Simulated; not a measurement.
# BeCo, PBE: a self-consistent calculation at fixed positions

Program: an electronic-structure code (development build), plane waves with its own PAW datasets. The cell is strained, with displaced atoms. It was generated, and needn't be a real material.

## Input

Lengths are in Å, energies in eV and positions fractional. Keys for the starting density, mixing and convergence are left out.

```yaml
crystal:
  lattice:
    - [2.664767, 0.001005, 0.048446]
    - [0.001005, 2.56826, 0.010151]
    - [0.048446, 0.010151, 2.486707]
  atoms:
    - { symbol: Be, position: [0.966633, 0.994558, 0.950565] }
    - { symbol: Co, position: [0.544305, 0.477747, 0.501571] }
kpoints:
  mp_grid: { grid: [7, 7, 7], shift: [0.0, 0.5, 0.5] }
magnetization:
  spin_polarized: false
scf:
  occupations: { method: fermi_dirac }
  lower_state_search: "off"
hamiltonian:
  pseudopotentials: { kind: paw }
  xc: pbe
basis:
  ecutwfc: 420
```

## Result

- Free energy: -5219.2485 eV per cell, -2609.6243 eV per atom (its zero depends on the PAW datasets)
- Energy extrapolated to zero smearing: -5219.2116 eV per cell
- Valence electrons: 19
- k-points at the start of the run: 172
- Spin: not polarised

Electrons near each atom are the smooth valence density's integral over a sphere (radii in Å: Be 1.31, Co 1.39). The spheres may overlap, only waves up to 11 Å⁻¹ are summed, and the values aren't ionic charges.

| Atom | Electrons |
|---|---|
| Be 1 | 2.91 |
| Co 2 | 17.35 |

Long-wave Fourier components of the smooth valence density, as its integral over the cell times exp(-iG·r), in electrons:

| h k l | d, Å | Re | Im |
|---|---|---|---|
| 1 0 0 | 2.663 | -10.9 | 3.39 |
| 0 1 0 | 2.568 | -11.0 | -1.61 |
| 0 0 1 | 2.485 | -10.9 | 0.25 |
| 1 0 1 | 1.852 | 8.51 | -2.50 |
| 1 1 0 | 1.849 | 8.79 | -1.21 |
| 1 -1 0 | 1.848 | 8.10 | -3.58 |
| 0 1 1 | 1.793 | 8.51 | 1.11 |
| 1 0 -1 | 1.784 | 8.24 | -2.26 |
| 0 1 -1 | 1.779 | 8.41 | 1.27 |
| 1 1 1 | 1.507 | -7.11 | 1.01 |
| 1 -1 1 | 1.498 | -6.50 | 2.89 |
| 1 -1 -1 | 1.469 | -6.40 | 2.74 |
| 1 1 -1 | 1.461 | -6.86 | 0.88 |
| 2 0 0 | 1.332 | 5.02 | -3.18 |

This state isn't known to be the ground state.
